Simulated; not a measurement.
# Hf4, r2SCAN: a self-consistent calculation at fixed positions

Program: an electronic-structure code (development build), plane waves with its own PAW datasets. The cell is strained, with displaced atoms. It was generated, and needn't be a real material.

## Input

Lengths are in Å, energies in eV and positions fractional. Keys for the starting density, mixing and convergence are left out.

```yaml
crystal:
  lattice:
    - [-2.151444, 0.028445, 2.258163]
    - [2.150906, -4.416736, 2.200735]
    - [2.01771, 4.34043, 2.181318]
  atoms:
    - { symbol: Hf, position: [0.944589, 0.021015, 0.990594] }
    - { symbol: Hf, position: [0.033067, 0.467198, 0.44347] }
    - { symbol: Hf, position: [0.53229, 0.033023, 0.491959] }
    - { symbol: Hf, position: [0.548157, 0.525058, 0.048943] }
kpoints:
  mp_grid: { grid: [6, 4, 4], shift: [0.5, 0.0, 0.0] }
magnetization:
  spin_polarized: false
scf:
  occupations: { method: fermi_dirac }
  lower_state_search: "off"
hamiltonian:
  pseudopotentials: { kind: paw }
  xc: r2scan
basis:
  ecutwfc: 500
```

## Result

- Free energy: -62930.5530 eV per cell, -15732.6383 eV per atom (its zero depends on the PAW datasets)
- Energy extrapolated to zero smearing: -62930.4822 eV per cell
- Valence electrons: 104
- k-points at the start of the run: 48
- Spin: not polarised

Electrons near each atom are the smooth valence density's integral over a sphere (radii in Å: Hf 1.40). The spheres may overlap, only waves up to 11 Å⁻¹ are summed, and the values aren't ionic charges.

| Atom | Electrons |
|---|---|
| Hf 1 | 24.19 |
| Hf 2 | 24.33 |
| Hf 3 | 24.18 |
| Hf 4 | 24.26 |

Long-wave Fourier components of the smooth valence density, as its integral over the cell times exp(-iG·r), in electrons:

| h k l | d, Å | Re | Im |
|---|---|---|---|
| 0 1 0 | 5.032 | 0.04 | -8.60 |
| 0 0 1 | 4.913 | 0.32 | -14.2 |
| 0 1 -1 | 4.377 | 0.33 | -4.96 |
| 1 0 0 | 3.115 | -0.28 | 11.3 |
| 0 1 1 | 3.020 | -0.65 | 18.6 |
| 1 0 1 | 2.693 | 1.60 | 10.7 |
| 1 1 0 | 2.685 | -0.69 | 2.65 |
| 0 2 -1 | 2.654 | 0.89 | 1.15 |
| 1 -1 0 | 2.613 | -0.65 | 11.3 |
| 0 1 -2 | 2.601 | 2.34 | -8.01 |
| 1 0 -1 | 2.572 | 1.21 | 8.78 |
| 1 -1 1 | 2.561 | 58.0 | 1.12 |
| 0 2 0 | 2.516 | 57.0 | -8.72 |
| 1 1 -1 | 2.515 | 57.9 | -12.0 |

This state isn't known to be the ground state.
